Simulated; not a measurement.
# C2Ir2Ba, a composed functional: a self-consistent calculation at fixed positions

Program: an electronic-structure code (development build), plane waves with its own PAW datasets. The cell is a known structure type with other elements put in, at an estimated volume. It was generated, and needn't be a real material.

## Input

Lengths are in Å, energies in eV and positions fractional. Keys for the starting density, mixing and convergence are left out.

```yaml
crystal:
  lattice:
    - [0.0, 3.65679012, 0.0]
    - [3.65679012, 0.0, 0.0]
    - [1.82839506, 1.82839506, -5.82528799]
  atoms:
    - { symbol: C, position: [0.3523, 0.3523, 0.2954] }
    - { symbol: C, position: [0.6477, 0.6477, 0.7046] }
    - { symbol: Ir, position: [0.75, 0.25, 0.5] }
    - { symbol: Ir, position: [0.25, 0.75, 0.5] }
    - { symbol: Ba, position: [0.0, 0.0, 0.0] }
kpoints:
  mp_grid: { grid: [5, 5, 3], shift: [0.0, 0.0, 0.0] }
magnetization:
  spin_polarized: false
scf:
  occupations: { method: fermi_dirac }
  lower_state_search: "off"
hamiltonian:
  pseudopotentials: { kind: paw }
  xc: { exchange: { rpbe: 0.89, b88: 0.11 }, correlation: lyp }
basis:
  ecutwfc: 420
```

## Result

- Free energy: -30333.4635 eV per cell, -6066.6927 eV per atom (its zero depends on the PAW datasets)
- Energy extrapolated to zero smearing: -30333.4413 eV per cell
- Valence electrons: 52
- k-points at the start of the run: 24
- Spin: not polarised

Electrons near each atom are the smooth valence density's integral over a sphere (radii in Å: C 1.06, Ir 1.40, Ba 1.40). The spheres may overlap, only waves up to 11 Å⁻¹ are summed, and the values aren't ionic charges.

| Atom | Electrons |
|---|---|
| C 1 | 3.74 |
| C 2 | 3.74 |
| Ir 3 | 16.46 |
| Ir 4 | 16.46 |
| Ba 5 | 7.46 |

Long-wave Fourier components of the smooth valence density, as its integral over the cell times exp(-iG·r), in electrons:

| h k l | d, Å | Re | Im |
|---|---|---|---|
| 0 0 1 | 5.825 | -23.9 | 0.00 |
| 0 1 0 | 3.489 | 1.06 | 0.00 |
| 0 1 1 | 3.489 | 1.06 | 0.00 |
| 1 0 0 | 3.489 | 1.06 | 0.00 |
| 1 0 1 | 3.489 | 1.06 | 0.00 |
| 0 0 2 | 2.913 | 18.5 | 0.00 |
| 0 1 2 | 2.662 | 6.33 | 0.00 |
| 0 1 -1 | 2.662 | 6.33 | 0.00 |
| 1 0 2 | 2.662 | 6.33 | 0.00 |
| 1 0 -1 | 2.662 | 6.33 | 0.00 |
| 1 1 1 | 2.586 | -10.4 | 0.00 |
| 1 -1 0 | 2.586 | -10.4 | 0.00 |
| 1 1 0 | 2.363 | 16.2 | 0.00 |
| 1 1 2 | 2.363 | 16.2 | 0.00 |

This state isn't known to be the ground state.
